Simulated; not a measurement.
# As2Se4Be2, PBE: a self-consistent calculation at fixed positions

Program: an electronic-structure code (development build), plane waves with its own PAW datasets. The cell is a known structure type with other elements put in, then strained and with its atoms displaced. It was generated, and needn't be a real material.

## Input

Lengths are in Å, energies in eV and positions fractional. Keys for the starting density, mixing and convergence are left out.

```yaml
crystal:
  lattice:
    - [-0.003073, 5.329238, -0.020345]
    - [5.866023, -2.668025, 0.01398]
    - [2.078061, 0.017541, -4.906817]
  atoms:
    - { symbol: As, position: [0.561314, 0.563724, 0.667477] }
    - { symbol: As, position: [0.008377, 0.564564, 0.169014] }
    - { symbol: Se, position: [0.532211, 0.489841, 0.268983] }
    - { symbol: Se, position: [0.965705, 0.496011, 0.756114] }
    - { symbol: Se, position: [0.752725, 0.978252, 0.505474] }
    - { symbol: Se, position: [0.227915, 0.980035, 0.008028] }
    - { symbol: Be, position: [0.744794, 0.004302, 0.002291] }
    - { symbol: Be, position: [0.265319, 0.004405, 0.494089] }
kpoints:
  mp_grid: { grid: [4, 4, 4], shift: [0.5, 0.5, 0.5] }
magnetization:
  spin_polarized: false
scf:
  occupations: { method: fermi_dirac }
  lower_state_search: "off"
hamiltonian:
  pseudopotentials: { kind: paw }
  xc: pbe
basis:
  ecutwfc: 420
```

## Result

- Free energy: -31771.8441 eV per cell, -3971.4805 eV per atom (its zero depends on the PAW datasets)
- Energy extrapolated to zero smearing: -31771.7764 eV per cell
- Valence electrons: 98
- k-points at the start of the run: 32
- Spin: not polarised

Electrons near each atom are the smooth valence density's integral over a sphere (radii in Å: As 1.40, Se 1.40, Be 1.31). The spheres may overlap, only waves up to 11 Å⁻¹ are summed, and the values aren't ionic charges.

| Atom | Electrons |
|---|---|
| As 1 | 14.32 |
| As 2 | 14.28 |
| Se 3 | 15.16 |
| Se 4 | 15.14 |
| Se 5 | 15.13 |
| Se 6 | 15.13 |
| Be 7 | 1.33 |
| Be 8 | 1.34 |

Long-wave Fourier components of the smooth valence density, as its integral over the cell times exp(-iG·r), in electrons:

| h k l | d, Å | Re | Im |
|---|---|---|---|
| 0 1 0 | 5.402 | -21.5 | 12.5 |
| 0 0 1 | 4.908 | -1.21 | -0.25 |
| 1 -1 0 | 4.787 | 2.64 | -10.3 |
| 1 0 0 | 4.772 | 2.83 | 9.69 |
| 0 1 1 | 4.642 | 0.78 | -0.42 |
| 1 0 1 | 3.775 | 8.68 | -20.7 |
| 1 -1 -1 | 3.752 | -8.83 | -19.9 |
| 1 -1 1 | 3.174 | -18.1 | -27.1 |
| 1 0 -1 | 3.151 | 17.7 | -28.0 |
| 0 1 -1 | 3.084 | 1.32 | 0.21 |
| 1 1 1 | 3.020 | 4.87 | -22.1 |
| 1 -2 -1 | 3.016 | -4.99 | -22.1 |
| 1 -2 0 | 2.989 | 0.40 | 7.72 |
| 1 1 0 | 2.978 | -0.20 | -6.38 |

This state isn't known to be the ground state.
